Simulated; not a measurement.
# Mn2K2Cs4F12, a composed functional: a self-consistent calculation at fixed positions

Program: an electronic-structure code (development build), plane waves with its own PAW datasets. The cell is strained, with displaced atoms. It was generated, and needn't be a real material.

## Input

Lengths are in Å, energies in eV and positions fractional. Keys for the starting density, mixing and convergence are left out.

```yaml
crystal:
  lattice:
    - [-4.515929, 0.065122, 4.455506]
    - [4.484926, 0.049579, 4.424503]
    - [-0.015544, 8.973198, 0.114701]
  atoms:
    - { symbol: Mn, position: [0.000671, 0.014623, 0.998266] }
    - { symbol: Mn, position: [0.485756, 0.504769, 0.493053] }
    - { symbol: K, position: [0.97735, 0.987578, 0.503109] }
    - { symbol: K, position: [0.491775, 0.492699, 0.00834] }
    - { symbol: Cs, position: [0.014248, 0.495172, 0.255727] }
    - { symbol: Cs, position: [0.505101, 0.001298, 0.752069] }
    - { symbol: Cs, position: [0.989804, 0.492767, 0.746298] }
    - { symbol: Cs, position: [0.522051, 0.021433, 0.253752] }
    - { symbol: F, position: [0.200549, 0.209402, 0.008746] }
    - { symbol: F, position: [0.723073, 0.714754, 0.502495] }
    - { symbol: F, position: [0.281689, 0.28807, 0.505016] }
    - { symbol: F, position: [0.782431, 0.781448, 0.98329] }
    - { symbol: F, position: [0.298068, 0.718441, 0.484956] }
    - { symbol: F, position: [0.798601, 0.227191, 0.996636] }
    - { symbol: F, position: [0.215732, 0.770056, 0.990924] }
    - { symbol: F, position: [0.707823, 0.292181, 0.495695] }
    - { symbol: F, position: [0.006777, 0.014668, 0.215152] }
    - { symbol: F, position: [0.512016, 0.50326, 0.721906] }
    - { symbol: F, position: [0.009849, 0.005039, 0.777013] }
    - { symbol: F, position: [0.508494, 0.495478, 0.283982] }
kpoints:
  mp_grid: { grid: [3, 3, 2], shift: [0.5, 0.5, 0.5] }
magnetization:
  spin_polarized: false
scf:
  occupations: { method: gaussian, width: 0.2981 }
  lower_state_search: "off"
hamiltonian:
  pseudopotentials: { kind: paw }
  xc: { exchange: r2scan, correlation: pbe }
basis:
  ecutwfc: 500
```

## Result

- Free energy: -43371.5572 eV per cell, -2168.5779 eV per atom (its zero depends on the PAW datasets)
- Energy extrapolated to zero smearing: -43371.1062 eV per cell
- Valence electrons: 168
- k-points at the start of the run: 9
- Spin: not polarised

Electrons near each atom are the smooth valence density's integral over a sphere (radii in Å: Mn 1.40, K 1.40, Cs 1.40, F 0.96). The spheres may overlap, only waves up to 11 Å⁻¹ are summed, and the values aren't ionic charges.

| Atom | Electrons |
|---|---|
| Mn 1 | 15.36 |
| Mn 2 | 15.38 |
| K 3 | 7.92 |
| K 4 | 7.91 |
| Cs 5 | 6.70 |
| Cs 6 | 6.70 |
| Cs 7 | 6.70 |
| Cs 8 | 6.70 |
| F 9 | 6.80 |
| F 10 | 6.75 |
| F 11 | 6.76 |
| F 12 | 6.73 |
| F 13 | 6.78 |
| F 14 | 6.77 |
| F 15 | 6.73 |
| F 16 | 6.75 |
| F 17 | 6.75 |
| F 18 | 6.73 |
| F 19 | 6.74 |
| F 20 | 6.77 |

Long-wave Fourier components of the smooth valence density, as its integral over the cell times exp(-iG·r), in electrons:

| h k l | d, Å | Re | Im |
|---|---|---|---|
| 0 0 1 | 8.971 | -0.55 | -0.16 |
| 1 0 0 | 6.342 | 0.70 | 0.78 |
| 0 1 0 | 6.299 | -1.52 | -2.62 |
| 1 0 1 | 5.230 | 27.5 | 0.71 |
| 0 1 1 | 5.194 | 25.3 | -0.98 |
| 1 0 -1 | 5.129 | 30.4 | -2.22 |
| 0 1 -1 | 5.117 | 29.4 | -3.90 |
| 1 -1 0 | 4.500 | 44.7 | 3.61 |
| 0 0 2 | 4.486 | 43.6 | 3.33 |
| 1 1 0 | 4.439 | 44.5 | -0.99 |
| 1 -1 1 | 4.028 | 0.83 | 0.97 |
| 1 1 1 | 4.020 | 2.42 | -5.20 |
| 1 -1 -1 | 4.017 | -1.58 | 0.30 |
| 1 1 -1 | 3.938 | -0.69 | -2.22 |

This state isn't known to be the ground state.
